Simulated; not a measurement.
# ReI6K2, a composed functional: a self-consistent calculation at fixed positions

Program: an electronic-structure code (development build), plane waves with its own PAW datasets. The cell is a known structure type with other elements put in, at an estimated volume. It was generated, and needn't be a real material.

## Input

Lengths are in Å, energies in eV and positions fractional. Keys for the starting density, mixing and convergence are left out.

```yaml
crystal:
  lattice:
    - [0.0, 5.588951, 5.588951]
    - [5.588951, 0.0, 5.588951]
    - [5.588951, 5.588951, 0.0]
  atoms:
    - { symbol: Re, position: [0.0, 0.0, 0.0] }
    - { symbol: I, position: [0.761, 0.239, 0.239] }
    - { symbol: I, position: [0.239, 0.761, 0.239] }
    - { symbol: I, position: [0.239, 0.761, 0.761] }
    - { symbol: I, position: [0.761, 0.239, 0.761] }
    - { symbol: I, position: [0.239, 0.239, 0.761] }
    - { symbol: I, position: [0.761, 0.761, 0.239] }
    - { symbol: K, position: [0.25, 0.25, 0.25] }
    - { symbol: K, position: [0.75, 0.75, 0.75] }
kpoints:
  mp_grid: { grid: [2, 2, 2], shift: [0, 0, 0] }
magnetization:
  spin_polarized: false
scf:
  occupations: { method: fermi_dirac, width: 0.0283 }
hamiltonian:
  pseudopotentials: { kind: paw }
  xc: { preset: r2scan0, exx: 0.37 }
basis:
  ecutwfc: 500
```

## Result

The hybrid ran on the mesh above. Its free energy and density were then corrected to a 3×3×3 mesh, by adding the change that an r2SCAN run showed between the two meshes.

- Free energy: -59133.7231 eV per cell, -6570.4137 eV per atom (its zero depends on the PAW datasets)
- Valence electrons: 135
- k-points at the start of the run: 3
- Spin: not polarised

Electrons near each atom are the smooth valence density's integral over a sphere (radii in Å: Re 1.40, I 1.40, K 1.40). The spheres may overlap, only waves up to 11 Å⁻¹ are summed, and the values aren't ionic charges.

| Atom | Electrons |
|---|---|
| Re 1 | 13.49 |
| I 2 | 15.14 |
| I 3 | 15.14 |
| I 4 | 15.14 |
| I 5 | 15.14 |
| I 6 | 15.14 |
| I 7 | 15.14 |
| K 8 | 7.78 |
| K 9 | 7.78 |

Long-wave Fourier components of the smooth valence density, as the integral over the cell of the density times exp(-iG·r), in electrons:

| h k l | d, Å | Re | Im |
|---|---|---|---|
| 0 0 1 | 6.454 | 19.1 | 0.00 |
| 0 1 0 | 6.454 | 19.1 | 0.00 |
| 1 0 0 | 6.454 | 19.1 | 0.00 |
| 1 1 1 | 6.454 | 19.1 | 0.00 |
| 0 1 1 | 5.589 | 26.9 | 0.00 |
| 1 0 1 | 5.589 | 26.9 | 0.00 |
| 1 1 0 | 5.589 | 26.9 | 0.00 |
| 0 1 -1 | 3.952 | -1.84 | 0.00 |
| 1 0 -1 | 3.952 | -1.84 | 0.00 |
| 1 1 2 | 3.952 | -1.84 | 0.00 |
| 1 -1 0 | 3.952 | -1.84 | 0.00 |
| 1 2 1 | 3.952 | -1.84 | 0.00 |
| 2 1 1 | 3.952 | -1.84 | 0.00 |
| 0 1 2 | 3.370 | 7.63 | 0.00 |

This state isn't known to be the ground state.
